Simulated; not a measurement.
# Ba2P2Ag, a composed functional: a self-consistent calculation at fixed positions

Program: an electronic-structure code (development build), plane waves with its own PAW datasets. The cell is a crystal's, with a point defect. It was generated, and needn't be a real material.

## Input

Lengths are in Å, energies in eV and positions fractional. Keys for the starting density, mixing and convergence are left out.

```yaml
crystal:
  lattice:
    - [2.326732, 3.955464, -0.067507]
    - [-2.145538, 3.850851, 0.090754]
    - [-0.310751, 0.026354, 8.864547]
  atoms:
    - { symbol: Ba, position: [0.982651, 0.991057, 0.000393] }
    - { symbol: Ba, position: [0.955509, 0.031604, 0.476893] }
    - { symbol: P, position: [0.368017, 0.30932, 0.261447] }
    - { symbol: P, position: [0.698318, 0.680187, 0.759043] }
    - { symbol: Ag, position: [0.322533, 0.337368, 0.751608] }
kpoints:
  mp_grid: { grid: [5, 5, 2], shift: [0.0, 0.0, 0.5] }
magnetization:
  spin_polarized: false
scf:
  occupations: { method: fermi_dirac }
  lower_state_search: "off"
hamiltonian:
  pseudopotentials: { kind: paw }
  xc:
    exchange: { pbe: { weight: 1.0, kappa: 0.477, mu: 0.1927 } }
    correlation: lyp
basis:
  ecutwfc: 420
```

## Result

- Free energy: -20876.3184 eV per cell, -4175.2637 eV per atom (its zero depends on the PAW datasets)
- Energy extrapolated to zero smearing: -20876.2480 eV per cell
- Valence electrons: 49
- k-points at the start of the run: 25
- Spin: not polarised

Electrons near each atom are the smooth valence density's integral over a sphere (radii in Å: Ba 1.40, P 1.39, Ag 1.40). The spheres may overlap, only waves up to 11 Å⁻¹ are summed, and the values aren't ionic charges.

| Atom | Electrons |
|---|---|
| Ba 1 | 7.36 |
| Ba 2 | 7.37 |
| P 3 | 4.26 |
| P 4 | 4.48 |
| Ag 5 | 18.15 |

Long-wave Fourier components of the smooth valence density, as its integral over the cell times exp(-iG·r), in electrons:

| h k l | d, Å | Re | Im |
|---|---|---|---|
| 0 0 1 | 8.848 | 0.20 | 16.7 |
| 0 0 2 | 4.424 | -10.8 | 2.80 |
| 1 0 0 | 3.953 | 0.57 | -10.7 |
| 1 1 0 | 3.900 | -1.25 | 14.3 |
| 0 1 0 | 3.796 | -0.11 | -13.2 |
| 1 0 -1 | 3.690 | -8.34 | 5.40 |
| 1 1 1 | 3.580 | -7.92 | -8.69 |
| 0 1 1 | 3.572 | 7.23 | -6.81 |
| 1 1 -1 | 3.558 | 7.69 | 9.10 |
| 1 0 1 | 3.533 | 8.79 | -6.43 |
| 0 1 -1 | 3.410 | -7.25 | 9.12 |
| 1 0 -2 | 3.037 | 14.2 | 11.7 |
| 0 1 2 | 2.977 | 15.0 | 10.9 |
| 0 0 3 | 2.949 | -0.03 | -13.8 |

This state isn't known to be the ground state.
